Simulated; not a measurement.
# La3Sn, PBE: a self-consistent calculation at fixed positions

Program: an electronic-structure code (development build), plane waves with its own PAW datasets. The cell is a known structure type with other elements put in, then strained and with its atoms displaced. It was generated, and needn't be a real material.

## Input

Lengths are in Å, energies in eV and positions fractional. Keys for the starting density, mixing and convergence are left out.

```yaml
crystal:
  lattice:
    - [5.095865, -0.002822, -0.001337]
    - [-0.002822, 5.092007, 0.043247]
    - [-0.001337, 0.043247, 5.072094]
  atoms:
    - { symbol: La, position: [0.004989, 0.513804, 0.514493] }
    - { symbol: La, position: [0.504607, 0.993134, 0.510624] }
    - { symbol: La, position: [0.506629, 0.501893, 0.010145] }
    - { symbol: Sn, position: [0.004514, 0.017882, 0.991295] }
kpoints:
  mp_grid: { grid: [4, 4, 4], shift: [0.5, 0.5, 0.5] }
magnetization:
  spin_polarized: false
scf:
  occupations: { method: fermi_dirac }
  lower_state_search: "off"
hamiltonian:
  pseudopotentials: { kind: paw }
  xc: pbe
basis:
  ecutwfc: 420
```

## Result

- Free energy: -24776.5130 eV per cell, -6194.1282 eV per atom (its zero depends on the PAW datasets)
- Energy extrapolated to zero smearing: -24776.4283 eV per cell
- Valence electrons: 47
- k-points at the start of the run: 32
- Spin: not polarised

Electrons near each atom are the smooth valence density's integral over a sphere (radii in Å: La 1.40, Sn 1.40). The spheres may overlap, only waves up to 11 Å⁻¹ are summed, and the values aren't ionic charges.

| Atom | Electrons |
|---|---|
| La 1 | 8.29 |
| La 2 | 8.29 |
| La 3 | 8.29 |
| Sn 4 | 12.25 |

Long-wave Fourier components of the smooth valence density, as the integral over the cell of the density times exp(-iG·r), in electrons:

| h k l | d, Å | Re | Im |
|---|---|---|---|
| 1 0 0 | 5.096 | 3.92 | -0.03 |
| 0 1 0 | 5.091 | 3.87 | -0.22 |
| 0 0 1 | 5.072 | 3.94 | 1.34 |
| 0 1 1 | 3.624 | 4.19 | -0.96 |
| 1 -1 0 | 3.604 | 4.26 | 0.72 |
| 1 1 0 | 3.600 | 4.22 | -1.07 |
| 1 0 -1 | 3.596 | 4.25 | -1.01 |
| 1 0 1 | 3.594 | 4.32 | 0.93 |
| 0 1 -1 | 3.563 | 4.19 | -2.36 |
| 1 -1 -1 | 2.955 | 19.5 | 0.91 |
| 1 1 1 | 2.952 | 19.4 | -2.14 |
| 1 -1 1 | 2.921 | 19.1 | 0.09 |
| 1 1 -1 | 2.919 | 19.0 | -1.30 |
| 2 0 0 | 2.548 | 15.5 | -0.98 |

This state isn't known to be the ground state.
